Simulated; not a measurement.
# LuS2Na, a composed functional: a self-consistent calculation at fixed positions

Program: an electronic-structure code (development build), plane waves with its own PAW datasets. The cell matches entry 4030533 of the Crystallography Open Database, at 1.035 times its volume per atom.

## Input

Lengths are in Å, energies in eV and positions fractional. Keys for the starting density, mixing and convergence are left out.

```yaml
crystal:
  lattice:
    - [1.96596808, 1.13505538, 6.64402434]
    - [-1.96596808, 1.13505538, 6.64402434]
    - [0.0, -2.27010065, 6.64402434]
  atoms:
    - { symbol: Lu, position: [0.0, 0.0, 0.0] }
    - { symbol: S, position: [0.25716, 0.25716, 0.25716] }
    - { symbol: S, position: [0.74284, 0.74284, 0.74284] }
    - { symbol: Na, position: [0.5, 0.5, 0.5] }
kpoints:
  mp_grid: { grid: [5, 5, 5], shift: [0.0, 0.0, 0.0] }
magnetization:
  spin_polarized: false
scf:
  occupations: { method: fermi_dirac, width: 0.0626 }
  lower_state_search: "off"
hamiltonian:
  pseudopotentials: { kind: paw }
  xc: { exchange: { slater: 0.26, b88: 0.74 }, correlation: pbe }
basis:
  ecutwfc: 420
```

## Result

- Free energy: -17944.8101 eV per cell, -4486.2025 eV per atom (its zero depends on the PAW datasets)
- Energy extrapolated to zero smearing: -17944.8101 eV per cell
- Valence electrons: 46
- k-points at the start of the run: 19
- Spin: not polarised

Electrons near each atom are the smooth valence density's integral over a sphere (radii in Å: Lu 1.40, S 1.32, Na 1.40). The spheres may overlap, only waves up to 11 Å⁻¹ are summed, and the values aren't ionic charges.

| Atom | Electrons |
|---|---|
| Lu 1 | 22.81 |
| S 2 | 5.38 |
| S 3 | 5.38 |
| Na 4 | 8.26 |

Long-wave Fourier components of the smooth valence density, as its integral over the cell times exp(-iG·r), in electrons:

| h k l | d, Å | Re | Im |
|---|---|---|---|
| 1 1 1 | 6.644 | 15.8 | 0.00 |
| 1 0 0 | 3.357 | 11.0 | 0.00 |
| 0 0 1 | 3.357 | 11.0 | 0.00 |
| 0 1 0 | 3.357 | 11.0 | 0.00 |
| 2 2 2 | 3.322 | 19.0 | 0.00 |
| 1 1 0 | 3.222 | 18.7 | 0.00 |
| 1 0 1 | 3.222 | 18.7 | 0.00 |
| 0 1 1 | 3.222 | 18.7 | 0.00 |
| 2 1 1 | 2.811 | 27.6 | 0.00 |
| 1 2 1 | 2.811 | 27.6 | 0.00 |
| 1 1 2 | 2.811 | 27.6 | 0.00 |
| 2 2 1 | 2.589 | 8.49 | 0.00 |
| 2 1 2 | 2.589 | 8.49 | 0.00 |
| 1 2 2 | 2.589 | 8.49 | 0.00 |

This state isn't known to be the ground state.
